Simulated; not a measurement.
# Ni4Ho2Si4, PBE +U: a self-consistent calculation at fixed positions

Program: an electronic-structure code (development build), plane waves with its own PAW datasets. The cell matches entry 1537823 of the Crystallography Open Database, at 0.978 times its volume per atom.

## Input

Lengths are in Å, energies in eV and positions fractional. Keys for the starting density, mixing and convergence are left out.

```yaml
crystal:
  lattice:
    - [0.0, 0.0, 9.45766839]
    - [-3.90934167, 3.90934167, 0.0]
    - [1.95467084, 1.95467084, -4.7288342]
  atoms:
    - { symbol: Ni, position: [0.0, 0.75, 0.5], spin: 2.0 }
    - { symbol: Ni, position: [0.5, 0.25, 0.5], spin: 2.0 }
    - { symbol: Ni, position: [0.0, 0.25, 0.5], spin: 2.0 }
    - { symbol: Ni, position: [0.5, 0.75, 0.5], spin: 2.0 }
    - { symbol: Ho, position: [0.0, 0.0, 0.0], spin: 4.0 }
    - { symbol: Ho, position: [0.5, 0.5, 0.0], spin: 4.0 }
    - { symbol: Si, position: [0.39, 0.0, 0.0] }
    - { symbol: Si, position: [0.89, 0.5, 0.0] }
    - { symbol: Si, position: [0.11, 0.5, 0.0] }
    - { symbol: Si, position: [0.61, 0.0, 0.0] }
kpoints:
  mp_grid: { grid: [4, 3, 6], shift: [0.0, 0.5, 0.5] }
magnetization:
  spin_polarized: true
scf:
  occupations: { method: fermi_dirac }
hamiltonian:
  pseudopotentials: { kind: paw }
  xc: pbe
  hubbard:
    projectors: all-electron-ortho-atomic
    sites:
      - { species: Ho, l: f, u_eff: 2.54 }
      - { species: Ni, l: d, u_eff: 6.96 }
basis:
  ecutwfc: 420
```

## Result

- Free energy: -48534.7201 eV per cell, -4853.4720 eV per atom (its zero depends on the PAW datasets)
- Energy extrapolated to zero smearing: -48534.6573 eV per cell
- Valence electrons: 130
- k-points at the start of the run: 36 (the crystal's symmetry wasn't imposed)
- Spin: collinear
- Total spin moment of the cell: about 10.5 μB

Electrons near each atom are the smooth valence density's integral over a sphere (radii in Å: Ni 1.38, Ho 1.40, Si 1.40). The spheres may overlap, only waves up to 11 Å⁻¹ are summed, and the values aren't ionic charges. The spin moments are the program's own, from other spheres that don't overlap.

| Atom | Electrons | Spin moment, μB |
|---|---|---|
| Ni 1 | 18.10 | 0.09 |
| Ni 2 | 17.93 | 0.86 |
| Ni 3 | 17.91 | 0.89 |
| Ni 4 | 17.91 | 0.89 |
| Ho 5 | 18.91 | 3.92 |
| Ho 6 | 18.91 | 3.92 |
| Si 7 | 3.95 | -0.01 |
| Si 8 | 3.95 | -0.01 |
| Si 9 | 3.95 | -0.01 |
| Si 10 | 3.95 | -0.01 |

Long-wave Fourier components of the smooth valence density, as its integral over the cell times exp(-iG·r), in electrons:

| h k l | d, Å | Re | Im |
|---|---|---|---|
| 0 1 0 | 5.529 | 0.00 | 0.08 |
| 1 0 -1 | 4.773 | -0.11 | 0.00 |
| 1 0 0 | 4.773 | 0.10 | 0.00 |
| 2 0 -1 | 4.729 | -27.8 | 0.00 |
| 1 1 -1 | 3.613 | 24.9 | -0.14 |
| 1 -1 -1 | 3.613 | 24.9 | 0.14 |
| 1 1 0 | 3.613 | 24.9 | 0.14 |
| 1 -1 0 | 3.613 | 24.9 | -0.14 |
| 2 1 -1 | 3.594 | 0.00 | -0.12 |
| 2 -1 -1 | 3.594 | 0.00 | 0.12 |
| 0 0 1 | 2.764 | -23.8 | 0.00 |
| 0 2 0 | 2.764 | -23.9 | 0.00 |
| 3 0 -2 | 2.739 | 0.13 | 0.00 |
| 3 0 -1 | 2.739 | -0.13 | 0.00 |

This state isn't known to be the ground state. An open f shell has many self-consistent states, and a run often ends in a higher one.
